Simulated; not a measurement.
# F8Ga4, r2SCAN: a self-consistent calculation at fixed positions

Program: an electronic-structure code (development build), plane waves with its own PAW datasets. The cell is a known structure type with other elements put in, then strained and with its atoms displaced. It was generated, and needn't be a real material.

## Input

Lengths are in Å, energies in eV and positions fractional. Keys for the starting density, mixing and convergence are left out.

```yaml
crystal:
  lattice:
    - [4.535972, 0.012488, 0.022207]
    - [0.012864, 4.690359, 0.005265]
    - [0.037736, 0.008685, 7.648605]
  atoms:
    - { symbol: F, position: [0.526905, 0.13951, 0.997167] }
    - { symbol: F, position: [0.972238, 0.838815, 0.479325] }
    - { symbol: F, position: [0.039488, 0.344208, 0.010676] }
    - { symbol: F, position: [0.465915, 0.637782, 0.514577] }
    - { symbol: Ga, position: [0.289733, 0.043832, 0.131919] }
    - { symbol: Ga, position: [0.221871, 0.970773, 0.636936] }
    - { symbol: Ga, position: [0.782802, 0.479048, 0.866192] }
    - { symbol: Ga, position: [0.729552, 0.525845, 0.365901] }
    - { symbol: F, position: [0.37468, 0.215312, 0.391897] }
    - { symbol: F, position: [0.158441, 0.779101, 0.886333] }
    - { symbol: F, position: [0.876736, 0.324079, 0.627823] }
    - { symbol: F, position: [0.639262, 0.680578, 0.140802] }
kpoints:
  mp_grid: { grid: [4, 4, 3], shift: [0.0, 0.0, 0.5] }
magnetization:
  spin_polarized: false
scf:
  occupations: { method: fermi_dirac }
  lower_state_search: "off"
hamiltonian:
  pseudopotentials: { kind: paw }
  xc: r2scan
basis:
  ecutwfc: 500
```

## Result

- Free energy: -21637.7136 eV per cell, -1803.1428 eV per atom (its zero depends on the PAW datasets)
- Energy extrapolated to zero smearing: -21637.6449 eV per cell
- Valence electrons: 108
- k-points at the start of the run: 26
- Spin: not polarised

Electrons near each atom are the smooth valence density's integral over a sphere (radii in Å: F 0.96, Ga 1.40). The spheres may overlap, only waves up to 11 Å⁻¹ are summed, and the values aren't ionic charges.

| Atom | Electrons |
|---|---|
| F 1 | 6.95 |
| F 2 | 6.80 |
| F 3 | 6.84 |
| F 4 | 6.83 |
| Ga 5 | 13.27 |
| Ga 6 | 12.16 |
| Ga 7 | 12.40 |
| Ga 8 | 12.60 |
| F 9 | 6.69 |
| F 10 | 6.70 |
| F 11 | 6.71 |
| F 12 | 6.71 |

Long-wave Fourier components of the smooth valence density, as its integral over the cell times exp(-iG·r), in electrons:

| h k l | d, Å | Re | Im |
|---|---|---|---|
| 0 0 1 | 7.648 | -0.20 | -0.49 |
| 0 1 0 | 4.690 | -3.56 | -0.41 |
| 1 0 0 | 4.536 | -0.59 | -1.14 |
| 0 1 1 | 4.002 | 0.63 | -8.31 |
| 0 1 -1 | 3.994 | 2.07 | -7.71 |
| 1 0 1 | 3.918 | 1.36 | 13.8 |
| 1 0 -1 | 3.885 | -2.05 | -15.5 |
| 0 0 2 | 3.824 | 19.9 | -0.18 |
| 1 1 0 | 3.269 | -3.06 | -37.9 |
| 1 -1 0 | 3.252 | -0.87 | -39.3 |
| 1 1 1 | 3.016 | -12.0 | 14.3 |
| 1 -1 1 | 2.998 | -15.1 | -15.7 |
| 1 1 -1 | 2.997 | -15.3 | -15.5 |
| 1 -1 -1 | 2.986 | -12.9 | 17.7 |

This state isn't known to be the ground state.
